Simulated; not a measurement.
# Sm3Ge3Mg3, RPBE: a self-consistent calculation at fixed positions

Program: an electronic-structure code (development build), plane waves with its own PAW datasets. The cell is a known structure type with other elements put in, then strained and with its atoms displaced. It was generated, and needn't be a real material.

## Input

Lengths are in Å, energies in eV and positions fractional. Keys for the starting density, mixing and convergence are left out.

```yaml
crystal:
  lattice:
    - [3.643162, 6.588032, -0.172993]
    - [-3.433522, 6.466997, -0.16735]
    - [-0.003486, -0.121388, 4.417733]
  atoms:
    - { symbol: Sm, position: [0.539219, 0.47196, 0.953806] }
    - { symbol: Sm, position: [0.482579, 0.976628, 0.017955] }
    - { symbol: Sm, position: [0.025937, 0.528417, 0.982181] }
    - { symbol: Ge, position: [0.968963, 0.103487, 0.049019] }
    - { symbol: Mg, position: [0.248881, 0.759552, 0.506373] }
    - { symbol: Mg, position: [0.812317, 0.944032, 0.526766] }
    - { symbol: Mg, position: [0.988912, 0.268327, 0.533715] }
    - { symbol: Ge, position: [0.37158, 0.301392, 0.444386] }
    - { symbol: Ge, position: [0.710904, 0.675167, 0.43373] }
kpoints:
  mp_grid: { grid: [3, 3, 4], shift: [0.0, 0.0, 0.5] }
magnetization:
  spin_polarized: false
scf:
  occupations: { method: cold, width: 0.0683 }
  lower_state_search: "off"
hamiltonian:
  pseudopotentials: { kind: paw }
  xc: rpbe
basis:
  ecutwfc: 420
```

## Result

- Free energy: -43434.8305 eV per cell, -4826.0923 eV per atom (its zero depends on the PAW datasets)
- Energy extrapolated to zero smearing: -43434.8520 eV per cell
- Valence electrons: 120
- k-points at the start of the run: 18
- Spin: not polarised

Electrons near each atom are the smooth valence density's integral over a sphere (radii in Å: Sm 1.40, Ge 1.40, Mg 1.40). The spheres may overlap, only waves up to 11 Å⁻¹ are summed, and the values aren't ionic charges.

| Atom | Electrons |
|---|---|
| Sm 1 | 13.80 |
| Sm 2 | 13.84 |
| Sm 3 | 13.80 |
| Ge 4 | 12.96 |
| Mg 5 | 8.98 |
| Mg 6 | 9.07 |
| Mg 7 | 9.24 |
| Ge 8 | 13.02 |
| Ge 9 | 13.20 |

Long-wave Fourier components of the smooth valence density, as its integral over the cell times exp(-iG·r), in electrons:

| h k l | d, Å | Re | Im |
|---|---|---|---|
| 1 1 0 | 6.518 | -7.71 | -3.03 |
| 1 0 0 | 6.306 | -0.20 | 5.22 |
| 0 1 0 | 6.133 | -4.98 | -3.28 |
| 0 0 1 | 4.413 | -0.66 | -5.50 |
| 2 1 0 | 3.758 | 13.5 | -12.4 |
| 1 1 -1 | 3.748 | 5.24 | -12.1 |
| 1 0 -1 | 3.661 | -1.19 | -2.45 |
| 1 2 0 | 3.649 | 5.77 | -5.95 |
| 0 1 -1 | 3.625 | -0.24 | -3.07 |
| 1 0 1 | 3.572 | -0.02 | 1.53 |
| 1 1 1 | 3.567 | 2.92 | -1.16 |
| 0 1 1 | 3.541 | -0.68 | -10.1 |
| 1 -1 0 | 3.537 | 12.4 | 9.68 |
| 2 2 0 | 3.259 | 19.3 | -8.43 |

This state isn't known to be the ground state.
